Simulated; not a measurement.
# DyBr6LiRb2, a composed functional: a self-consistent calculation at fixed positions

Program: an electronic-structure code (development build), plane waves with its own PAW datasets. The cell is disordered. It was generated, and needn't be a real material.

## Input

Lengths are in Å, energies in eV and positions fractional. Keys for the starting density, mixing and convergence are left out.

```yaml
crystal:
  lattice:
    - [5.9514, 0.325635, 0.639642]
    - [-0.214292, 7.283855, -0.547059]
    - [0.455839, 1.261379, 8.008345]
  atoms:
    - { symbol: Dy, position: [0.140597, 0.843415, 0.691391] }
    - { symbol: Br, position: [0.933917, 0.706442, 0.338877] }
    - { symbol: Br, position: [0.279531, 0.864112, 0.084302] }
    - { symbol: Li, position: [0.453605, 0.626295, 0.378337] }
    - { symbol: Br, position: [0.759478, 0.821495, 0.041176] }
    - { symbol: Br, position: [0.450984, 0.499729, 0.048607] }
    - { symbol: Br, position: [0.61867, 0.026898, 0.759023] }
    - { symbol: Br, position: [0.027556, 0.339968, 0.457419] }
    - { symbol: Rb, position: [0.559348, 0.136894, 0.337145] }
    - { symbol: Rb, position: [0.99008, 0.32683, 0.894735] }
kpoints:
  mp_grid: { grid: [3, 3, 3], shift: [0.5, 0.0, 0.0] }
magnetization:
  spin_polarized: false
scf:
  occupations: { method: fermi_dirac, width: 0.0477 }
  lower_state_search: standard
hamiltonian:
  pseudopotentials: { kind: paw }
  xc: { exchange: r2scan, correlation: pbe }
basis:
  ecutwfc: 500
```

## Result

- Free energy: -34135.2409 eV per cell, -3413.5241 eV per atom (its zero depends on the PAW datasets)
- Energy extrapolated to zero smearing: -34135.1408 eV per cell
- Valence electrons: 83
- k-points at the start of the run: 14
- Spin: not polarised

Electrons near each atom are the smooth valence density's integral over a sphere (radii in Å: Dy 1.40, Br 1.40, Li 1.40, Rb 1.40). The spheres may overlap, only waves up to 11 Å⁻¹ are summed, and the values aren't ionic charges.

| Atom | Electrons |
|---|---|
| Dy 1 | 17.63 |
| Br 2 | 6.09 |
| Br 3 | 6.11 |
| Li 4 | 2.25 |
| Br 5 | 6.10 |
| Br 6 | 6.16 |
| Br 7 | 6.11 |
| Br 8 | 6.10 |
| Rb 9 | 7.47 |
| Rb 10 | 7.45 |

Long-wave Fourier components of the smooth valence density, as its integral over the cell times exp(-iG·r), in electrons:

| h k l | d, Å | Re | Im |
|---|---|---|---|
| 0 0 1 | 7.978 | 2.24 | 5.78 |
| 0 1 0 | 7.284 | 11.2 | 13.8 |
| 1 0 0 | 5.908 | 9.45 | -7.20 |
| 0 1 1 | 5.600 | -7.94 | 12.6 |
| 1 0 1 | 5.184 | 1.78 | 15.8 |
| 0 1 -1 | 5.183 | 2.04 | -8.93 |
| 1 1 0 | 4.597 | 6.87 | 4.93 |
| 1 -1 0 | 4.580 | -12.2 | -7.60 |
| 1 0 -1 | 4.406 | -15.3 | -9.38 |
| 1 1 1 | 4.335 | 3.39 | 6.96 |
| 1 -1 1 | 4.121 | 11.2 | 1.77 |
| 0 0 2 | 3.989 | -4.86 | 0.51 |
| 1 -1 -1 | 3.839 | 2.44 | 14.3 |
| 1 1 -1 | 3.705 | -3.89 | -15.6 |

This state isn't known to be the ground state.
